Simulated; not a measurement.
# CO2SH3F, r2SCAN: a self-consistent calculation at fixed positions

Program: an electronic-structure code (development build), plane waves with its own PAW datasets. The system is an isolated atom, molecule or cluster in a periodic box.

## Input

Lengths are in Å, energies in eV and positions fractional. Keys for the starting density, mixing and convergence are left out.

```yaml
crystal:
  lattice:
    - [9.368528, 0.0, 0.0]
    - [0.0, 10.316965, 0.0]
    - [0.0, 0.0, 10.826519]
  atoms:
    - { symbol: C, position: [0.489589439, 0.55832335, 0.461470427] }
    - { symbol: O, position: [0.424716877, 0.48948142, 0.567141114] }
    - { symbol: O, position: [0.382013534, 0.607087725, 0.387924089] }
    - { symbol: S, position: [0.561195774, 0.446959748, 0.66943163] }
    - { symbol: H, position: [0.551092571, 0.643176832, 0.494483436] }
    - { symbol: F, position: [0.568249753, 0.475444979, 0.397279136] }
    - { symbol: H, position: [0.418236393, 0.653104886, 0.33056837] }
    - { symbol: H, position: [0.617986466, 0.346895114, 0.608111413] }
kpoints:
  mp_grid: { grid: [1, 1, 1], shift: [0.0, 0.0, 0.0] }
magnetization:
  spin_polarized: false
scf:
  occupations: { method: fixed }
  lower_state_search: "off"
hamiltonian:
  pseudopotentials: { kind: paw }
  xc: r2scan
basis:
  ecutwfc: 500
```

## Result

- Free energy: -3148.9012 eV per cell, -393.6127 eV per atom (its zero depends on the PAW datasets)
- Valence electrons: 32
- k-points at the start of the run: 1
- Spin: not polarised

Electrons near each atom are the smooth valence density's integral over a sphere (radii in Å: C 1.06, O 0.95, S 1.32, H 0.66, F 0.96). The spheres may overlap, only waves up to 11 Å⁻¹ are summed, and the values aren't ionic charges.

| Atom | Electrons |
|---|---|
| C 1 | 5.32 |
| O 2 | 5.78 |
| O 3 | 6.15 |
| S 4 | 5.66 |
| H 5 | 0.88 |
| F 6 | 6.91 |
| H 7 | 1.41 |
| H 8 | 0.78 |

Long-wave Fourier components of the smooth valence density, as its integral over the cell times exp(-iG·r), in electrons:

| h k l | d, Å | Re | Im |
|---|---|---|---|
| 0 0 1 | 10.826 | -23.9 | -1.74 |
| 0 1 0 | 10.317 | -27.8 | 2.37 |
| 1 0 0 | 9.368 | -26.7 | -1.63 |
| 0 1 1 | 7.469 | 25.4 | -1.27 |
| 0 1 -1 | 7.469 | 16.2 | -3.66 |
| 1 0 1 | 7.084 | 17.8 | 3.12 |
| 1 0 -1 | 7.084 | 22.2 | 0.77 |
| 1 1 0 | 6.936 | 27.2 | -0.59 |
| 1 -1 0 | 6.936 | 19.4 | 2.69 |
| 1 1 1 | 5.840 | -22.6 | -1.84 |
| 1 1 -1 | 5.840 | -17.9 | 2.60 |
| 1 -1 1 | 5.840 | -10.2 | -2.77 |
| 1 -1 -1 | 5.840 | -19.7 | -3.94 |
| 0 0 2 | 5.413 | 7.33 | 5.12 |

This state isn't known to be the ground state.
